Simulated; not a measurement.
# Sb8Na2Ga2, a composed functional: a self-consistent calculation at fixed positions

Program: an electronic-structure code (development build), plane waves with its own PAW datasets. The cell is a known structure type with other elements put in, at an estimated volume. It was generated, and needn't be a real material.

## Input

Lengths are in Å, energies in eV and positions fractional. Keys for the starting density, mixing and convergence are left out.

```yaml
crystal:
  lattice:
    - [4.652184, 4.276992, 0.0]
    - [4.652184, -4.276992, 0.0]
    - [0.0, 0.0, -9.333112]
  atoms:
    - { symbol: Sb, position: [0.1744, 0.1998, 0.75] }
    - { symbol: Sb, position: [0.8256, 0.8002, 0.25] }
    - { symbol: Sb, position: [0.1998, 0.1744, 0.25] }
    - { symbol: Sb, position: [0.8002, 0.8256, 0.75] }
    - { symbol: Sb, position: [0.6911, 0.3089, 0.572] }
    - { symbol: Sb, position: [0.3089, 0.6911, 0.072] }
    - { symbol: Sb, position: [0.3089, 0.6911, 0.428] }
    - { symbol: Sb, position: [0.6911, 0.3089, 0.928] }
    - { symbol: Na, position: [0.3534, 0.6466, 0.75] }
    - { symbol: Na, position: [0.6466, 0.3534, 0.25] }
    - { symbol: Ga, position: [0.839, 0.161, 0.75] }
    - { symbol: Ga, position: [0.161, 0.839, 0.25] }
kpoints:
  mp_grid: { grid: [3, 3, 2], shift: [0.5, 0.5, 0.5] }
magnetization:
  spin_polarized: false
scf:
  occupations: { method: fermi_dirac }
  lower_state_search: "off"
hamiltonian:
  pseudopotentials: { kind: paw }
  xc: { exchange: rpbe, correlation: lyp }
basis:
  ecutwfc: 420
```

## Result

- Free energy: -62452.4389 eV per cell, -5204.3699 eV per atom (its zero depends on the PAW datasets)
- Energy extrapolated to zero smearing: -62452.2635 eV per cell
- Valence electrons: 164
- k-points at the start of the run: 4
- Spin: not polarised

Electrons near each atom are the smooth valence density's integral over a sphere (radii in Å: Sb 1.40, Na 1.40, Ga 1.40). The spheres may overlap, only waves up to 11 Å⁻¹ are summed, and the values aren't ionic charges.

| Atom | Electrons |
|---|---|
| Sb 1 | 13.24 |
| Sb 2 | 13.24 |
| Sb 3 | 13.24 |
| Sb 4 | 13.24 |
| Sb 5 | 13.34 |
| Sb 6 | 13.34 |
| Sb 7 | 13.34 |
| Sb 8 | 13.34 |
| Na 9 | 8.31 |
| Na 10 | 8.31 |
| Ga 11 | 14.03 |
| Ga 12 | 14.03 |

Long-wave Fourier components of the smooth valence density, as its integral over the cell times exp(-iG·r), in electrons:

| h k l | d, Å | Re | Im |
|---|---|---|---|
| 0 1 0 | 6.297 | 3.74 | 0.00 |
| 1 0 0 | 6.297 | 3.74 | 0.00 |
| 0 1 1 | 5.220 | 28.1 | 0.00 |
| 0 1 -1 | 5.220 | -28.1 | 0.00 |
| 1 0 1 | 5.220 | -28.1 | 0.00 |
| 1 0 -1 | 5.220 | 28.1 | 0.00 |
| 0 0 2 | 4.667 | -55.1 | 0.00 |
| 1 1 0 | 4.652 | 50.9 | 0.00 |
| 1 -1 0 | 4.277 | -2.18 | 0.00 |
| 1 -1 1 | 3.888 | -26.7 | 0.00 |
| 1 -1 -1 | 3.888 | 26.7 | 0.00 |
| 0 1 2 | 3.749 | -27.4 | 0.00 |
| 0 1 -2 | 3.749 | -27.4 | 0.00 |
| 1 0 2 | 3.749 | -27.4 | 0.00 |

This state isn't known to be the ground state.
